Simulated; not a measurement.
# SN2PSnOAsH6, a composed functional: a self-consistent calculation at fixed positions

Program: an electronic-structure code (development build), plane waves with its own PAW datasets. The system is an isolated atom, molecule or cluster in a periodic box.

## Input

Lengths are in Å, energies in eV and positions fractional. Keys for the starting density, mixing and convergence are left out.

```yaml
crystal:
  lattice:
    - [13.562454, 0.0, 0.0]
    - [0.0, 16.599797, 0.0]
    - [0.0, 0.0, 14.264004]
  atoms:
    - { symbol: S, position: [0.517405788, 0.532541704, 0.342325055] }
    - { symbol: "N", position: [0.583319512, 0.600394559, 0.411976253] }
    - { symbol: "N", position: [0.422256974, 0.513307632, 0.421928545] }
    - { symbol: P, position: [0.441373098, 0.411995961, 0.463513692] }
    - { symbol: Sn, position: [0.513962565, 0.389572067, 0.592511642] }
    - { symbol: O, position: [0.523401402, 0.666039971, 0.427330882] }
    - { symbol: As, position: [0.518937097, 0.682190303, 0.555178067] }
    - { symbol: H, position: [0.639967364, 0.620054351, 0.374449539] }
    - { symbol: H, position: [0.360032636, 0.514266294, 0.384227635] }
    - { symbol: H, position: [0.532621802, 0.294155768, 0.629920084] }
    - { symbol: H, position: [0.558046872, 0.467756871, 0.657674945] }
    - { symbol: H, position: [0.627433759, 0.705844232, 0.564835869] }
    - { symbol: H, position: [0.532251967, 0.596581085, 0.583314903] }
kpoints:
  mp_grid: { grid: [1, 1, 1], shift: [0.0, 0.0, 0.0] }
magnetization:
  spin_polarized: false
scf:
  occupations: { method: cold, width: 0.0316 }
  lower_state_search: "off"
hamiltonian:
  pseudopotentials: { kind: paw }
  xc: { exchange: r2scan, correlation: pbesol }
basis:
  ecutwfc: 500
```

## Result

- Free energy: -14019.1707 eV per cell, -1078.3977 eV per atom (its zero depends on the PAW datasets)
- Energy extrapolated to zero smearing: -14019.1707 eV per cell
- Valence electrons: 62
- k-points at the start of the run: 1
- Spin: not polarised

Electrons near each atom are the smooth valence density's integral over a sphere (radii in Å: S 1.32, N 1.02, P 1.39, Sn 1.40, O 0.95, As 1.40, H 0.66). The spheres may overlap, only waves up to 11 Å⁻¹ are summed, and the values aren't ionic charges.

| Atom | Electrons |
|---|---|
| S 1 | 5.84 |
| N 2 | 5.53 |
| N 3 | 5.27 |
| P 4 | 5.03 |
| Sn 5 | 12.68 |
| O 6 | 5.91 |
| As 7 | 14.58 |
| H 8 | 1.02 |
| H 9 | 0.99 |
| H 10 | 0.65 |
| H 11 | 0.66 |
| H 12 | 0.71 |
| H 13 | 0.73 |

Long-wave Fourier components of the smooth valence density, as its integral over the cell times exp(-iG·r), in electrons:

| h k l | d, Å | Re | Im |
|---|---|---|---|
| 0 1 0 | 16.600 | -42.3 | 12.9 |
| 0 0 1 | 14.264 | -51.2 | -0.02 |
| 1 0 0 | 13.562 | -57.4 | 4.18 |
| 0 1 1 | 10.819 | 39.2 | -8.81 |
| 0 1 -1 | 10.819 | 28.9 | -15.1 |
| 1 1 0 | 10.503 | 34.2 | -13.3 |
| 1 -1 0 | 10.503 | 43.5 | 10.4 |
| 1 0 1 | 9.829 | 46.1 | -3.99 |
| 1 0 -1 | 9.829 | 48.7 | -2.23 |
| 1 1 1 | 8.457 | -30.9 | 11.0 |
| 1 1 -1 | 8.457 | -23.2 | 12.8 |
| 1 -1 1 | 8.457 | -29.8 | -13.8 |
| 1 -1 -1 | 8.457 | -41.2 | -6.86 |
| 0 2 0 | 8.300 | 3.73 | -8.03 |

This state isn't known to be the ground state.
